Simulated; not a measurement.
# Se3PtTiZr, r2SCANh: a self-consistent calculation at fixed positions

Program: an electronic-structure code (development build), plane waves with its own PAW datasets. The cell is a crystal's, with a point defect. It was generated, and needn't be a real material.

## Input

Lengths are in Å, energies in eV and positions fractional. Keys for the starting density, mixing and convergence are left out.

```yaml
crystal:
  lattice:
    - [5.875197, -0.052502, 0.084243]
    - [-0.031579, 3.640759, -0.040464]
    - [0.085624, -0.068378, 5.965041]
  atoms:
    - { symbol: Se, position: [0.240604, 0.989884, 0.327806], spin: 0.0 }
    - { symbol: Pt, position: [0.752081, 0.982526, 0.658502], spin: 0.0 }
    - { symbol: Ti, position: [0.008981, 0.998418, 0.998071], spin: 1.0 }
    - { symbol: Se, position: [0.258398, 0.504399, 0.839408], spin: 0.0 }
    - { symbol: Se, position: [0.745283, 0.494889, 0.172732], spin: 0.0 }
    - { symbol: Zr, position: [0.998067, 0.504539, 0.50147], spin: 0.0 }
kpoints:
  mp_grid: { grid: [2, 3, 2], shift: [0, 0, 0] }
magnetization:
  spin_polarized: true
scf:
  occupations: { method: fermi_dirac }
hamiltonian:
  pseudopotentials: { kind: paw }
  xc: r2scanh
total_charge: 1
basis:
  ecutwfc: 500
```

## Result

The hybrid ran on the mesh above. Its free energy and density were then corrected to a 3×5×3 mesh, by adding the change that an r2SCAN run showed between the two meshes.

- Free energy: -35683.9781 eV per cell, -5947.3297 eV per atom (its zero depends on the PAW datasets)
- Valence electrons: 89
- k-points at the start of the run: 8
- Spin: collinear
- Total spin moment of the cell: about 0.6 μB

Electrons near each atom are the smooth valence density's integral over a sphere (radii in Å: Se 1.40, Pt 1.40, Ti 1.40, Zr 1.40). The spheres may overlap, only waves up to 11 Å⁻¹ are summed, and the values aren't ionic charges. The spin moments are the program's own, from other spheres that don't overlap.

| Atom | Electrons | Spin moment, μB |
|---|---|---|
| Se 1 | 15.20 | 0.05 |
| Pt 2 | 17.02 | 0.09 |
| Ti 3 | 10.94 | -0.03 |
| Se 4 | 15.08 | 0.11 |
| Se 5 | 15.04 | 0.15 |
| Zr 6 | 10.41 | 0.00 |

Long-wave Fourier components of the smooth valence density, as its integral over the cell times exp(-iG·r), in electrons:

| h k l | d, Å | Re | Im |
|---|---|---|---|
| 0 0 1 | 5.962 | -0.40 | 0.18 |
| 1 0 0 | 5.873 | 19.7 | 0.94 |
| 1 0 1 | 4.245 | -0.84 | -3.38 |
| 1 0 -1 | 4.126 | 0.39 | -2.38 |
| 0 1 0 | 3.640 | 1.49 | 2.41 |
| 0 1 -1 | 3.138 | -7.98 | -1.13 |
| 1 -1 0 | 3.118 | 2.98 | -0.74 |
| 0 1 1 | 3.076 | -9.91 | -1.14 |
| 1 1 0 | 3.070 | 3.25 | -0.12 |
| 0 0 2 | 2.981 | -8.34 | 0.04 |
| 2 0 0 | 2.936 | -30.0 | -0.91 |
| 1 -1 1 | 2.802 | -24.2 | 1.32 |
| 1 1 -1 | 2.734 | 47.3 | 1.33 |
| 1 1 1 | 2.725 | -22.5 | -2.00 |

This state isn't known to be the ground state.
